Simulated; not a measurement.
# SeOs, revPBE0: a self-consistent calculation at fixed positions

Program: an electronic-structure code (development build), plane waves with its own PAW datasets. The cell is a known structure type with other elements put in, at an estimated volume. It was generated, and needn't be a real material.

## Input

Lengths are in Å, energies in eV and positions fractional. Keys for the starting density, mixing and convergence are left out.

```yaml
crystal:
  lattice:
    - [3.431913, 0.0, 0.0]
    - [0.0, 3.431913, 0.0]
    - [0.0, 0.0, 3.431913]
  atoms:
    - { symbol: Se, position: [0.0, 0.0, 0.0] }
    - { symbol: Os, position: [0.5, 0.5, 0.5] }
kpoints:
  mp_grid: { grid: [3, 3, 3], shift: [0, 0, 0] }
magnetization:
  spin_polarized: false
scf:
  occupations: { method: methfessel_paxton, width: 0.0631 }
hamiltonian:
  pseudopotentials: { kind: paw }
  xc: revpbe0
basis:
  ecutwfc: 420
```

## Result

The hybrid ran on the mesh above. Its free energy and density were then corrected to a 5×5×5 mesh, by adding the change that a revPBE run showed between the two meshes.

- Free energy: -16860.3909 eV per cell, -8430.1954 eV per atom (its zero depends on the PAW datasets)
- Valence electrons: 32
- k-points at the start of the run: 4
- Spin: not polarised

Electrons near each atom are the smooth valence density's integral over a sphere (radii in Å: Se 1.40, Os 1.40). The spheres may overlap, only waves up to 11 Å⁻¹ are summed, and the values aren't ionic charges.

| Atom | Electrons |
|---|---|
| Se 1 | 14.74 |
| Os 2 | 14.27 |

Long-wave Fourier components of the smooth valence density, as its integral over the cell times exp(-iG·r), in electrons:

| h k l | d, Å | Re | Im |
|---|---|---|---|
| 0 0 1 | 3.432 | 1.44 | 0.00 |
| 0 1 0 | 3.432 | 1.44 | 0.00 |
| 1 0 0 | 3.432 | 1.44 | 0.00 |
| 0 1 1 | 2.427 | 16.2 | 0.00 |
| 0 1 -1 | 2.427 | 16.2 | 0.00 |
| 1 0 1 | 2.427 | 16.2 | 0.00 |
| 1 0 -1 | 2.427 | 16.2 | 0.00 |
| 1 1 0 | 2.427 | 16.2 | 0.00 |
| 1 -1 0 | 2.427 | 16.2 | 0.00 |
| 1 1 1 | 1.981 | 2.65 | 0.00 |
| 1 1 -1 | 1.981 | 2.65 | 0.00 |
| 1 -1 1 | 1.981 | 2.65 | 0.00 |
| 1 -1 -1 | 1.981 | 2.65 | 0.00 |
| 0 0 2 | 1.716 | 10.3 | 0.00 |

A later search on this cell and these settings reached a state 38 meV per atom lower, so the state above isn't the ground state.
